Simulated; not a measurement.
# CoCl2, a composed functional: a self-consistent calculation at fixed positions

Program: an electronic-structure code (development build), plane waves with its own PAW datasets. The cell matches entry 1011293 of the Crystallography Open Database, at 1.019 times its volume per atom.

## Input

Lengths are in Å, energies in eV and positions fractional. Keys for the starting density, mixing and convergence are left out.

```yaml
crystal:
  lattice:
    - [6.19793531, 0.0, 0.0]
    - [5.17254929, 3.41454921, 0.0]
    - [5.17254929, 1.55331729, 3.04079158]
  atoms:
    - { symbol: Co, position: [0.0, 0.0, 0.0], spin: 3.0 }
    - { symbol: Cl, position: [0.25, 0.25, 0.25] }
    - { symbol: Cl, position: [0.75, 0.75, 0.75] }
kpoints:
  mp_grid: { grid: [6, 6, 6], shift: [0, 0, 0] }
magnetization:
  spin_polarized: true
scf:
  occupations: { method: fermi_dirac, width: 0.0794 }
hamiltonian:
  pseudopotentials: { kind: paw }
  xc:
    exchange: pbe
    correlation: pbe
    exx: { coeff: 0.333, omega: 0.127 }
basis:
  ecutwfc: 420
```

## Result

- Free energy: -7288.6122 eV per cell, -2429.5374 eV per atom (its zero depends on the PAW datasets)
- Energy extrapolated to zero smearing: -7288.6122 eV per cell
- Valence electrons: 31
- k-points at the start of the run: 32
- Spin: collinear
- Total spin moment of the cell: about 3.0 μB

Electrons near each atom are the smooth valence density's integral over a sphere (radii in Å: Co 1.39, Cl 1.28). The spheres may overlap, only waves up to 11 Å⁻¹ are summed, and the values aren't ionic charges. The spin moments are the program's own, from other spheres that don't overlap.

| Atom | Electrons | Spin moment, μB |
|---|---|---|
| Co 1 | 15.85 | 2.76 |
| Cl 2 | 6.26 | 0.09 |
| Cl 3 | 6.26 | 0.09 |

Long-wave Fourier components of the smooth valence density, as its integral over the cell times exp(-iG·r), in electrons:

| h k l | d, Å | Re | Im |
|---|---|---|---|
| 1 1 1 | 5.846 | 15.3 | 0.00 |
| 0 0 1 | 3.041 | 12.4 | 0.00 |
| 0 1 0 | 3.041 | 12.4 | 0.00 |
| 1 0 0 | 3.041 | 12.4 | 0.00 |
| 2 2 2 | 2.923 | 5.52 | 0.00 |
| 1 1 0 | 2.912 | 5.47 | 0.00 |
| 0 1 1 | 2.912 | 5.47 | 0.00 |
| 1 0 1 | 2.912 | 5.47 | 0.00 |
| 1 1 2 | 2.525 | 16.5 | 0.00 |
| 1 2 1 | 2.525 | 16.5 | 0.00 |
| 2 1 1 | 2.525 | 16.5 | 0.00 |
| 1 2 2 | 2.318 | 10.6 | 0.00 |
| 2 1 2 | 2.318 | 10.6 | 0.00 |
| 2 2 1 | 2.318 | 10.6 | 0.00 |

This state isn't known to be the ground state.
